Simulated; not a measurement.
# WCu2S4, PBE: a self-consistent calculation at fixed positions

Program: an electronic-structure code (development build), plane waves with its own PAW datasets. The cell is strained, with displaced atoms. It was generated, and needn't be a real material.

## Input

Lengths are in Å, energies in eV and positions fractional. Keys for the starting density, mixing and convergence are left out.

```yaml
crystal:
  lattice:
    - [-0.079207, 5.57371, -0.036681]
    - [5.619026, -0.079207, 0.062296]
    - [2.712304, 2.781171, -5.116618]
  atoms:
    - { symbol: W, position: [0.988745, 0.997548, 0.001609] }
    - { symbol: Cu, position: [0.027123, 0.535791, 0.991858] }
    - { symbol: Cu, position: [0.481726, 0.988974, 0.023092] }
    - { symbol: S, position: [0.364439, 0.369399, 0.753767] }
    - { symbol: S, position: [0.645092, 0.126958, 0.243948] }
    - { symbol: S, position: [0.884931, 0.872029, 0.773214] }
    - { symbol: S, position: [0.118244, 0.626542, 0.230706] }
kpoints:
  mp_grid: { grid: [4, 4, 4], shift: [0.5, 0.0, 0.0] }
magnetization:
  spin_polarized: false
scf:
  occupations: { method: fermi_dirac }
  lower_state_search: "off"
hamiltonian:
  pseudopotentials: { kind: paw }
  xc: pbe
basis:
  ecutwfc: 420
```

## Result

- Free energy: -27245.9169 eV per cell, -3892.2738 eV per atom (its zero depends on the PAW datasets)
- Energy extrapolated to zero smearing: -27245.9163 eV per cell
- Valence electrons: 76
- k-points at the start of the run: 32
- Spin: not polarised

Electrons near each atom are the smooth valence density's integral over a sphere (radii in Å: W 1.40, Cu 1.40, S 1.32). The spheres may overlap, only waves up to 11 Å⁻¹ are summed, and the values aren't ionic charges.

| Atom | Electrons |
|---|---|
| W 1 | 12.78 |
| Cu 2 | 19.05 |
| Cu 3 | 18.66 |
| S 4 | 5.34 |
| S 5 | 5.43 |
| S 6 | 5.59 |
| S 7 | 5.57 |

Long-wave Fourier components of the smooth valence density, as its integral over the cell times exp(-iG·r), in electrons:

| h k l | d, Å | Re | Im |
|---|---|---|---|
| 0 0 1 | 5.128 | 46.3 | -1.73 |
| 0 1 0 | 4.973 | 11.1 | 5.07 |
| 1 0 1 | 4.922 | 12.2 | -0.92 |
| 0 1 1 | 4.881 | 11.0 | 2.36 |
| 1 0 0 | 4.870 | 11.3 | -3.99 |
| 1 -1 0 | 4.012 | -22.8 | -1.05 |
| 1 1 1 | 3.901 | -21.8 | 6.13 |
| 1 -1 1 | 3.199 | -21.6 | 11.7 |
| 1 -1 -1 | 3.123 | -22.0 | -13.5 |
| 1 1 0 | 3.114 | -20.5 | 14.7 |
| 1 1 2 | 3.095 | -21.5 | -4.28 |
| 0 1 -1 | 2.949 | 7.34 | 7.56 |
| 1 0 2 | 2.931 | 6.13 | 2.01 |
| 1 0 -1 | 2.898 | 6.89 | -6.13 |

This state isn't known to be the ground state.
